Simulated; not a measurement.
# Ni2Cr4S8, PBE: a self-consistent calculation at fixed positions

Program: an electronic-structure code (development build), plane waves with its own PAW datasets. The cell is strained, with displaced atoms. It was generated, and needn't be a real material.

## Input

Lengths are in Å, energies in eV and positions fractional. Keys for the starting density, mixing and convergence are left out.

```yaml
crystal:
  lattice:
    - [2.768308, 1.563981, 5.407983]
    - [6.033577, -0.121509, -0.117138]
    - [-0.139919, 6.838602, -0.106859]
  atoms:
    - { symbol: Ni, position: [0.985208, 0.515928, 0.224766] }
    - { symbol: Ni, position: [0.956782, 0.523445, 0.758003] }
    - { symbol: Cr, position: [0.471735, 0.793512, 0.895355] }
    - { symbol: Cr, position: [0.458481, 0.768642, 0.382529] }
    - { symbol: Cr, position: [0.476892, 0.259655, 0.59017] }
    - { symbol: Cr, position: [0.495833, 0.282075, 0.124657] }
    - { symbol: S, position: [0.762525, 0.496883, 0.548308] }
    - { symbol: S, position: [0.709012, 0.474741, 0.077724] }
    - { symbol: S, position: [0.249284, 0.543303, 0.965566] }
    - { symbol: S, position: [0.245534, 0.515629, 0.425358] }
    - { symbol: S, position: [0.719946, 0.991886, 0.339444] }
    - { symbol: S, position: [0.752358, 0.952289, 0.805873] }
    - { symbol: S, position: [0.257733, 0.092009, 0.185369] }
    - { symbol: S, position: [0.253479, 0.067231, 0.671085] }
kpoints:
  mp_grid: { grid: [4, 4, 3], shift: [0.5, 0.5, 0.5] }
magnetization:
  spin_polarized: false
scf:
  occupations: { method: fermi_dirac }
  lower_state_search: "off"
hamiltonian:
  pseudopotentials: { kind: paw }
  xc: pbe
basis:
  ecutwfc: 420
```

## Result

- Free energy: -32409.9915 eV per cell, -2314.9994 eV per atom (its zero depends on the PAW datasets)
- Energy extrapolated to zero smearing: -32409.6450 eV per cell
- Valence electrons: 140
- k-points at the start of the run: 24
- Spin: not polarised

Electrons near each atom are the smooth valence density's integral over a sphere (radii in Å: Ni 1.38, Cr 1.40, S 1.32). The spheres may overlap, only waves up to 11 Å⁻¹ are summed, and the values aren't ionic charges.

| Atom | Electrons |
|---|---|
| Ni 1 | 17.91 |
| Ni 2 | 17.78 |
| Cr 3 | 13.42 |
| Cr 4 | 13.42 |
| Cr 5 | 13.86 |
| Cr 6 | 14.08 |
| S 7 | 5.45 |
| S 8 | 5.62 |
| S 9 | 5.52 |
| S 10 | 5.61 |
| S 11 | 5.44 |
| S 12 | 5.31 |
| S 13 | 5.49 |
| S 14 | 5.47 |

Long-wave Fourier components of the smooth valence density, as the integral over the cell of the density times exp(-iG·r), in electrons:

| h k l | d, Å | Re | Im |
|---|---|---|---|
| 0 0 1 | 6.584 | 1.17 | -4.52 |
| 1 0 0 | 5.486 | -17.6 | -1.67 |
| 0 1 0 | 5.415 | -31.8 | 1.76 |
| 1 1 0 | 5.151 | -34.3 | -0.70 |
| 1 0 1 | 4.913 | -0.89 | 4.78 |
| 0 1 -1 | 4.537 | -0.43 | -1.38 |
| 1 1 1 | 4.285 | 2.90 | -5.86 |
| 0 1 1 | 3.900 | -7.02 | 6.51 |
| 1 1 -1 | 3.862 | -4.15 | 2.12 |
| 1 0 -1 | 3.749 | 6.44 | -2.22 |
| 0 0 2 | 3.292 | -18.3 | -3.09 |
| 1 0 2 | 3.232 | -32.9 | -9.50 |
| 1 -1 1 | 3.218 | -0.66 | 1.64 |
| 1 -1 0 | 3.211 | -28.2 | -9.29 |

This state isn't known to be the ground state. Spin polarisation was switched off, and a magnetic state may lie much lower.
